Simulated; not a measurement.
# Mn2Cr4O8, PBE +U: a self-consistent calculation at fixed positions

Program: an electronic-structure code (development build), plane waves with its own PAW datasets. The cell is a known structure type with other elements put in, at an estimated volume. It was generated, and needn't be a real material.

## Input

Lengths are in Å, energies in eV and positions fractional. Keys for the starting density, mixing and convergence are left out.

```yaml
crystal:
  lattice:
    - [0.0, 3.98468918, 3.98468918]
    - [3.98468918, 0.0, 3.98468918]
    - [3.98468918, 3.98468918, 0.0]
  atoms:
    - { symbol: Mn, position: [0.125, 0.125, 0.125], spin: 4.5 }
    - { symbol: Mn, position: [0.875, 0.875, 0.875], spin: 4.5 }
    - { symbol: Cr, position: [0.5, 0.5, 0.5], spin: 3.0 }
    - { symbol: Cr, position: [0.0, 0.5, 0.5], spin: 3.0 }
    - { symbol: Cr, position: [0.5, 0.5, 0.0], spin: 3.0 }
    - { symbol: Cr, position: [0.5, 0.0, 0.5], spin: 3.0 }
    - { symbol: O, position: [0.2643, 0.2643, 0.2643] }
    - { symbol: O, position: [0.2929, 0.7357, 0.7357] }
    - { symbol: O, position: [0.2643, 0.2643, 0.7071] }
    - { symbol: O, position: [0.7357, 0.2929, 0.7357] }
    - { symbol: O, position: [0.7071, 0.2643, 0.2643] }
    - { symbol: O, position: [0.7357, 0.7357, 0.7357] }
    - { symbol: O, position: [0.2643, 0.7071, 0.2643] }
    - { symbol: O, position: [0.7357, 0.7357, 0.2929] }
kpoints:
  mp_grid: { grid: [4, 4, 4], shift: [0.0, 0.0, 0.0] }
magnetization:
  spin_polarized: true
scf:
  occupations: { method: fermi_dirac }
hamiltonian:
  pseudopotentials: { kind: paw }
  xc: pbe
  hubbard:
    projectors: all-electron-ortho-atomic
    sites:
      - { species: Cr, l: d, u_eff: 2.5 }
      - { species: Mn, l: d, u_eff: 3.44 }
basis:
  ecutwfc: 420
```

## Result

- Free energy: -25842.8980 eV per cell, -1845.9213 eV per atom (its zero depends on the PAW datasets)
- Energy extrapolated to zero smearing: -25842.8980 eV per cell
- Valence electrons: 134
- k-points at the start of the run: 8
- Spin: collinear
- Total spin moment of the cell: about -2.0 μB

Electrons near each atom are the smooth valence density's integral over a sphere (radii in Å: Mn 1.40, Cr 1.40, O 0.95). The spheres may overlap, only waves up to 11 Å⁻¹ are summed, and the values aren't ionic charges. The spin moments are the program's own, from other spheres that don't overlap.

| Atom | Electrons | Spin moment, μB |
|---|---|---|
| Mn 1 | 15.04 | 3.75 |
| Mn 2 | 15.04 | 3.75 |
| Cr 3 | 15.22 | -2.25 |
| Cr 4 | 15.22 | -2.25 |
| Cr 5 | 15.22 | -2.25 |
| Cr 6 | 15.22 | -2.25 |
| O 7 | 5.94 | 0.01 |
| O 8 | 5.94 | 0.01 |
| O 9 | 5.94 | 0.01 |
| O 10 | 5.94 | 0.01 |
| O 11 | 5.94 | 0.01 |
| O 12 | 5.94 | 0.01 |
| O 13 | 5.94 | 0.01 |
| O 14 | 5.94 | 0.01 |

Long-wave Fourier components of the smooth valence density, as its integral over the cell times exp(-iG·r), in electrons:

| h k l | d, Å | Re | Im |
|---|---|---|---|
| 1 1 1 | 4.601 | 11.0 | 0.00 |
| 0 1 0 | 4.601 | -11.0 | 0.00 |
| 1 0 0 | 4.601 | -11.0 | 0.00 |
| 0 0 1 | 4.601 | -11.0 | 0.00 |
| 1 1 2 | 2.818 | -21.1 | 0.00 |
| 1 2 1 | 2.818 | -21.1 | 0.00 |
| 1 -1 0 | 2.818 | 21.1 | 0.00 |
| 2 1 1 | 2.818 | -21.1 | 0.00 |
| 0 1 -1 | 2.818 | 21.1 | 0.00 |
| 1 0 -1 | 2.818 | 21.1 | 0.00 |
| 0 1 2 | 2.403 | -27.1 | 0.00 |
| 0 2 1 | 2.403 | -27.1 | 0.00 |
| 1 0 2 | 2.403 | -27.1 | 0.00 |
| 1 2 2 | 2.403 | -27.1 | 0.00 |

This state isn't known to be the ground state.
